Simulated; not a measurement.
# Ge2Na2Se2, r2SCAN: a self-consistent calculation at fixed positions

Program: an electronic-structure code (development build), plane waves with its own PAW datasets. The cell is a known structure type with other elements put in, at an estimated volume. It was generated, and needn't be a real material.

## Input

Lengths are in Å, energies in eV and positions fractional. Keys for the starting density, mixing and convergence are left out.

```yaml
crystal:
  lattice:
    - [4.330998, 0.0, 0.0]
    - [0.0, 4.330998, 0.0]
    - [0.0, 0.0, 6.971468]
  atoms:
    - { symbol: Ge, position: [0.0, 0.5, 0.6493] }
    - { symbol: Ge, position: [0.5, 0.0, 0.3507] }
    - { symbol: Na, position: [0.0, 0.0, 0.0] }
    - { symbol: Na, position: [0.5, 0.5, 0.0] }
    - { symbol: Se, position: [0.0, 0.5, 0.2056] }
    - { symbol: Se, position: [0.5, 0.0, 0.7944] }
kpoints:
  mp_grid: { grid: [4, 4, 3], shift: [0.0, 0.0, 0.0] }
magnetization:
  spin_polarized: false
scf:
  occupations: { method: fermi_dirac }
  lower_state_search: "off"
hamiltonian:
  pseudopotentials: { kind: paw }
  xc: r2scan
basis:
  ecutwfc: 500
```

## Result

- Free energy: -22538.7274 eV per cell, -3756.4546 eV per atom (its zero depends on the PAW datasets)
- Energy extrapolated to zero smearing: -22538.6886 eV per cell
- Valence electrons: 78
- k-points at the start of the run: 12
- Spin: not polarised

Electrons near each atom are the smooth valence density's integral over a sphere (radii in Å: Ge 1.40, Na 1.40, Se 1.40). The spheres may overlap, only waves up to 11 Å⁻¹ are summed, and the values aren't ionic charges.

| Atom | Electrons |
|---|---|
| Ge 1 | 12.37 |
| Ge 2 | 12.37 |
| Na 3 | 8.68 |
| Na 4 | 8.68 |
| Se 5 | 15.04 |
| Se 6 | 15.04 |

Long-wave Fourier components of the smooth valence density, as its integral over the cell times exp(-iG·r), in electrons:

| h k l | d, Å | Re | Im |
|---|---|---|---|
| 0 0 1 | 6.971 | 9.68 | 0.00 |
| 0 1 1 | 3.679 | 0.00 | 6.51 |
| 0 1 -1 | 3.679 | 0.00 | -6.51 |
| 1 0 1 | 3.679 | 0.00 | -6.51 |
| 1 0 -1 | 3.679 | 0.00 | 6.51 |
| 0 0 2 | 3.486 | -12.3 | 0.00 |
| 1 1 0 | 3.062 | -28.1 | 0.00 |
| 1 -1 0 | 3.062 | -28.1 | 0.00 |
| 1 1 1 | 2.804 | 18.0 | 0.00 |
| 1 1 -1 | 2.804 | 18.0 | 0.00 |
| 1 -1 1 | 2.804 | 18.0 | 0.00 |
| 1 -1 -1 | 2.804 | 18.0 | 0.00 |
| 0 1 2 | 2.716 | 0.00 | 27.9 |
| 0 1 -2 | 2.716 | 0.00 | -27.9 |

This state isn't known to be the ground state.
